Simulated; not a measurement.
# Tl8Rb2Au2, r2SCAN: a self-consistent calculation at fixed positions

Program: an electronic-structure code (development build), plane waves with its own PAW datasets. The cell is a known structure type with other elements put in, at an estimated volume, with no exact symmetry. It was generated, and needn't be a real material.

## Input

Lengths are in Å, energies in eV and positions fractional. Keys for the starting density, mixing and convergence are left out.

```yaml
crystal:
  lattice:
    - [-0.11589188, 6.18608968, 0.06146454]
    - [1.45453691, -3.05584521, 6.34521689]
    - [10.00843816, -0.19164793, 0.02662723]
  atoms:
    - { symbol: Tl, position: [0.326174, 0.043109, 0.141136] }
    - { symbol: Tl, position: [0.780819, 0.965802, 0.354483] }
    - { symbol: Tl, position: [0.710826, 0.964687, 0.855846] }
    - { symbol: Tl, position: [0.204187, 0.032761, 0.646797] }
    - { symbol: Rb, position: [0.71853, 0.499634, 0.74522] }
    - { symbol: Rb, position: [0.276108, 0.511983, 0.244402] }
    - { symbol: Tl, position: [0.165709, 0.366129, 0.941352] }
    - { symbol: Tl, position: [0.289927, 0.615564, 0.570561] }
    - { symbol: Tl, position: [0.826546, 0.630324, 0.069488] }
    - { symbol: Tl, position: [0.691546, 0.373503, 0.43418] }
    - { symbol: Au, position: [0.996326, 0.010831, 0.998074] }
    - { symbol: Au, position: [0.517734, 0.016348, 0.503462] }
kpoints:
  mp_grid: { grid: [3, 3, 2], shift: [0.0, 0.0, 0.5] }
magnetization:
  spin_polarized: false
scf:
  occupations: { method: cold, width: 0.2435 }
  lower_state_search: "off"
hamiltonian:
  pseudopotentials: { kind: paw }
  xc: r2scan
basis:
  ecutwfc: 500
```

## Result

- Free energy: -124542.7386 eV per cell, -10378.5615 eV per atom (its zero depends on the PAW datasets)
- Energy extrapolated to zero smearing: -124542.7446 eV per cell
- Valence electrons: 160
- k-points at the start of the run: 9
- Spin: not polarised

Electrons near each atom are the smooth valence density's integral over a sphere (radii in Å: Tl 1.40, Rb 1.40, Au 1.40). The spheres may overlap, only waves up to 11 Å⁻¹ are summed, and the values aren't ionic charges.

| Atom | Electrons |
|---|---|
| Tl 1 | 11.40 |
| Tl 2 | 11.37 |
| Tl 3 | 11.66 |
| Tl 4 | 11.33 |
| Rb 5 | 7.49 |
| Rb 6 | 7.49 |
| Tl 7 | 11.58 |
| Tl 8 | 11.34 |
| Tl 9 | 11.42 |
| Tl 10 | 11.54 |
| Au 11 | 18.83 |
| Au 12 | 18.43 |

Long-wave Fourier components of the smooth valence density, as its integral over the cell times exp(-iG·r), in electrons:

| h k l | d, Å | Re | Im |
|---|---|---|---|
| 0 0 1 | 9.765 | 0.71 | 0.38 |
| 0 1 0 | 6.371 | 31.3 | -3.48 |
| 0 1 1 | 5.961 | 1.19 | 1.32 |
| 1 0 0 | 5.606 | -0.98 | 3.15 |
| 1 -1 0 | 5.519 | 6.09 | 2.23 |
| 1 -1 -1 | 5.099 | 42.5 | 0.09 |
| 1 0 1 | 4.989 | 41.9 | 0.84 |
| 0 0 2 | 4.882 | 35.9 | -2.52 |
| 0 1 -1 | 4.874 | 0.84 | -0.51 |
| 1 0 -1 | 4.745 | 34.7 | -3.67 |
| 1 -1 1 | 4.556 | 33.6 | 3.87 |
| 0 1 2 | 4.359 | 26.2 | -2.52 |
| 1 -1 -2 | 3.920 | 27.7 | -0.42 |
| 1 0 2 | 3.792 | -28.3 | 2.48 |

This state isn't known to be the ground state.
